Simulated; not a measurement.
# Na4Mg2Sn2, RPBE: a self-consistent calculation at fixed positions

Program: an electronic-structure code (development build), plane waves with its own PAW datasets. The cell is a slab in vacuum. It was generated, and needn't be a real material.

## Input

Lengths are in Å, energies in eV and positions fractional. Keys for the starting density, mixing and convergence are left out.

```yaml
crystal:
  lattice:
    - [5.120588, 0.0, 0.0]
    - [-2.604796, 4.461123, 0.0]
    - [0.0, 0.0, 19.746818]
  atoms:
    - { symbol: Na, position: [0.301119, 0.646156, 0.289607] }
    - { symbol: Na, position: [0.724202, 0.337452, 0.041762] }
    - { symbol: Na, position: [0.371593, 0.647422, 0.473535] }
    - { symbol: Na, position: [0.661084, 0.341848, 0.2057] }
    - { symbol: Mg, position: [0.950722, 0.937205, 0.128111] }
    - { symbol: Mg, position: [0.99129, 0.02536, 0.385964] }
    - { symbol: Sn, position: [0.332724, 0.65962, 0.133186] }
    - { symbol: Sn, position: [0.643114, 0.305593, 0.383174] }
kpoints:
  mp_grid: { grid: [4, 4, 1], shift: [0.5, 0.0, 0.0] }
magnetization:
  spin_polarized: false
scf:
  occupations: { method: cold, width: 0.0107 }
  lower_state_search: "off"
hamiltonian:
  pseudopotentials: { kind: paw }
  xc: rpbe
basis:
  ecutwfc: 420
```

## Result

- Free energy: -21875.8937 eV per cell, -2734.4867 eV per atom (its zero depends on the PAW datasets)
- Energy extrapolated to zero smearing: -21875.8937 eV per cell
- Valence electrons: 84
- k-points at the start of the run: 8
- Spin: not polarised

Electrons near each atom are the smooth valence density's integral over a sphere (radii in Å: Na 1.40, Mg 1.40, Sn 1.40). The spheres may overlap, only waves up to 11 Å⁻¹ are summed, and the values aren't ionic charges.

| Atom | Electrons |
|---|---|
| Na 1 | 8.25 |
| Na 2 | 8.20 |
| Na 3 | 8.19 |
| Na 4 | 8.27 |
| Mg 5 | 8.84 |
| Mg 6 | 8.82 |
| Sn 7 | 12.28 |
| Sn 8 | 12.24 |

Long-wave Fourier components of the smooth valence density, as its integral over the cell times exp(-iG·r), in electrons:

| h k l | d, Å | Re | Im |
|---|---|---|---|
| 0 0 1 | 19.747 | -1.56 | -54.2 |
| 0 0 2 | 9.873 | 1.65 | -2.00 |
| 0 0 3 | 6.582 | -6.44 | -29.4 |
| 0 0 4 | 4.937 | -21.1 | 6.07 |
| 0 1 0 | 4.461 | -11.0 | 0.09 |
| 1 -1 0 | 4.460 | -8.86 | 3.32 |
| 1 0 0 | 4.422 | -8.89 | 3.23 |
| 0 1 1 | 4.351 | -0.90 | 7.58 |
| 0 1 -1 | 4.351 | -1.79 | -4.74 |
| 1 -1 1 | 4.351 | -2.65 | 1.19 |
| 1 -1 -1 | 4.351 | -4.66 | -9.19 |
| 1 0 1 | 4.315 | 5.04 | 9.64 |
| 1 0 -1 | 4.315 | 2.98 | 0.13 |
| 0 1 2 | 4.065 | 12.1 | 0.99 |

This state isn't known to be the ground state.
